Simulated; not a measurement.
# YbO6Sr2Nb, LDA: a self-consistent calculation at fixed positions

Program: an electronic-structure code (development build), plane waves with its own PAW datasets. The cell is a slab in vacuum. It was generated, and needn't be a real material.

## Input

Lengths are in Å, energies in eV and positions fractional. Keys for the starting density, mixing and convergence are left out.

```yaml
crystal:
  lattice:
    - [5.762541, 0.0, 0.0]
    - [3.020772, -4.996681, 0.0]
    - [0.0, 0.0, 20.79147699]
  atoms:
    - { symbol: Yb, position: [0.127733, 0.12368, 0.47466816], spin: 1.0 }
    - { symbol: O, position: [0.464907, 0.955751, 0.53642775] }
    - { symbol: O, position: [0.951622, 0.473827, 0.53619897] }
    - { symbol: O, position: [0.761582, 0.309344, 0.40882137] }
    - { symbol: O, position: [0.295723, 0.786936, 0.4109937] }
    - { symbol: O, position: [0.300436, 0.305254, 0.41344876] }
    - { symbol: O, position: [0.946865, 0.952101, 0.53845872] }
    - { symbol: Sr, position: [0.443403, 0.464281, 0.53475325] }
    - { symbol: Sr, position: [0.79291, 0.79866, 0.41529603] }
    - { symbol: Nb, position: [0.786236, 0.796196, 0.59117864], spin: -1.0 }
kpoints:
  mp_grid: { grid: [4, 4, 1], shift: [0.0, 0.5, 0.0] }
magnetization:
  spin_polarized: true
scf:
  occupations: { method: fermi_dirac }
hamiltonian:
  pseudopotentials: { kind: paw }
  xc: lda
efield:
  axis: 3
  dipole_correction: true
basis:
  ecutwfc: 420
```

## Result

- Free energy: -28224.2655 eV per cell, -2822.4266 eV per atom (its zero depends on the PAW datasets)
- Energy extrapolated to zero smearing: -28224.1432 eV per cell
- Valence electrons: 93
- k-points at the start of the run: 8
- Spin: collinear
- Total spin moment of the cell: about 1.1 μB

Electrons near each atom are the smooth valence density's integral over a sphere (radii in Å: Yb 1.40, O 0.95, Sr 1.40, Nb 1.40). The spheres may overlap, only waves up to 11 Å⁻¹ are summed, and the values aren't ionic charges. The spin moments are the program's own, from other spheres that don't overlap.

| Atom | Electrons | Spin moment, μB |
|---|---|---|
| Yb 1 | 22.49 | 0.63 |
| O 2 | 5.65 | 0.01 |
| O 3 | 5.62 | 0.01 |
| O 4 | 5.35 | 0.66 |
| O 5 | 5.40 | 0.52 |
| O 6 | 5.40 | 0.52 |
| O 7 | 5.63 | 0.01 |
| Sr 8 | 7.96 | -0.02 |
| Sr 9 | 7.91 | -0.01 |
| Nb 10 | 11.66 | -0.33 |

Long-wave Fourier components of the smooth valence density, as its integral over the cell times exp(-iG·r), in electrons:

| h k l | d, Å | Re | Im |
|---|---|---|---|
| 0 0 1 | 20.791 | -84.7 | -5.17 |
| 0 0 2 | 10.396 | 63.1 | 8.54 |
| 0 0 3 | 6.931 | -35.6 | -8.67 |
| 0 0 4 | 5.198 | 10.6 | 5.22 |
| 1 1 0 | 5.052 | -8.52 | -11.4 |
| 0 1 0 | 4.997 | 15.0 | -2.62 |
| 1 0 0 | 4.931 | 13.8 | -3.78 |
| 1 1 1 | 4.909 | 1.89 | 7.60 |
| 1 1 -1 | 4.909 | 12.5 | 16.8 |
| 0 1 1 | 4.858 | -21.2 | 3.54 |
| 0 1 -1 | 4.858 | -7.63 | 4.70 |
| 1 0 1 | 4.798 | -20.0 | 4.77 |
| 1 0 -1 | 4.798 | -6.70 | 5.88 |
| 1 1 2 | 4.544 | 5.70 | -6.70 |

This state isn't known to be the ground state.
